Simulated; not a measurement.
# O6Ba2Tl2, LDA: a self-consistent calculation at fixed positions

Program: an electronic-structure code (development build), plane waves with its own PAW datasets. The cell is a known structure type with other elements put in, then strained and with its atoms displaced. It was generated, and needn't be a real material.

## Input

Lengths are in Å, energies in eV and positions fractional. Keys for the starting density, mixing and convergence are left out.

```yaml
crystal:
  lattice:
    - [6.174645, 0.07539, 0.000132]
    - [-3.022033, 5.243846, 0.011683]
    - [0.000111, 0.011462, 5.190346]
  atoms:
    - { symbol: O, position: [0.157067, 0.291984, 0.258091] }
    - { symbol: O, position: [0.862906, 0.156516, 0.736672] }
    - { symbol: O, position: [0.694727, 0.864378, 0.241963] }
    - { symbol: O, position: [0.841931, 0.692136, 0.746406] }
    - { symbol: O, position: [0.144994, 0.84128, 0.244015] }
    - { symbol: O, position: [0.302026, 0.160444, 0.757738] }
    - { symbol: Ba, position: [0.335589, 0.672673, 0.74747] }
    - { symbol: Ba, position: [0.662622, 0.33195, 0.245677] }
    - { symbol: Tl, position: [0.989869, 0.996433, 0.998033] }
    - { symbol: Tl, position: [0.017423, 0.009117, 0.493055] }
kpoints:
  mp_grid: { grid: [4, 4, 4], shift: [0.0, 0.5, 0.0] }
magnetization:
  spin_polarized: false
scf:
  occupations: { method: fermi_dirac, width: 0.0122 }
  lower_state_search: "off"
hamiltonian:
  pseudopotentials: { kind: paw }
  xc: lda
basis:
  ecutwfc: 420
```

## Result

- Free energy: -37177.1395 eV per cell, -3717.7139 eV per atom (its zero depends on the PAW datasets)
- Energy extrapolated to zero smearing: -37177.1358 eV per cell
- Valence electrons: 82
- k-points at the start of the run: 32
- Spin: not polarised

Electrons near each atom are the smooth valence density's integral over a sphere (radii in Å: O 0.95, Ba 1.40, Tl 1.40). The spheres may overlap, only waves up to 11 Å⁻¹ are summed, and the values aren't ionic charges.

| Atom | Electrons |
|---|---|
| O 1 | 5.68 |
| O 2 | 5.63 |
| O 3 | 5.59 |
| O 4 | 5.57 |
| O 5 | 5.62 |
| O 6 | 5.61 |
| Ba 7 | 7.26 |
| Ba 8 | 7.26 |
| Tl 9 | 12.23 |
| Tl 10 | 12.31 |

Long-wave Fourier components of the smooth valence density, as its integral over the cell times exp(-iG·r), in electrons:

| h k l | d, Å | Re | Im |
|---|---|---|---|
| 1 0 0 | 5.388 | 22.9 | -0.69 |
| 0 1 0 | 5.280 | 23.3 | -0.90 |
| 1 -1 0 | 5.273 | 23.4 | 0.08 |
| 0 0 1 | 5.190 | -0.03 | -0.32 |
| 1 0 1 | 3.742 | 0.84 | 1.30 |
| 1 0 -1 | 3.734 | -1.91 | 1.19 |
| 0 1 1 | 3.710 | -1.06 | -0.10 |
| 1 -1 -1 | 3.703 | 1.63 | -0.32 |
| 1 -1 1 | 3.695 | -1.42 | 0.19 |
| 0 1 -1 | 3.693 | 1.63 | 2.30 |
| 1 1 0 | 3.091 | 12.6 | -0.64 |
| 2 -1 0 | 3.087 | 12.8 | -1.01 |
| 1 -2 0 | 3.026 | 12.5 | 3.04 |
| 2 0 0 | 2.694 | -2.04 | -0.65 |

This state isn't known to be the ground state.
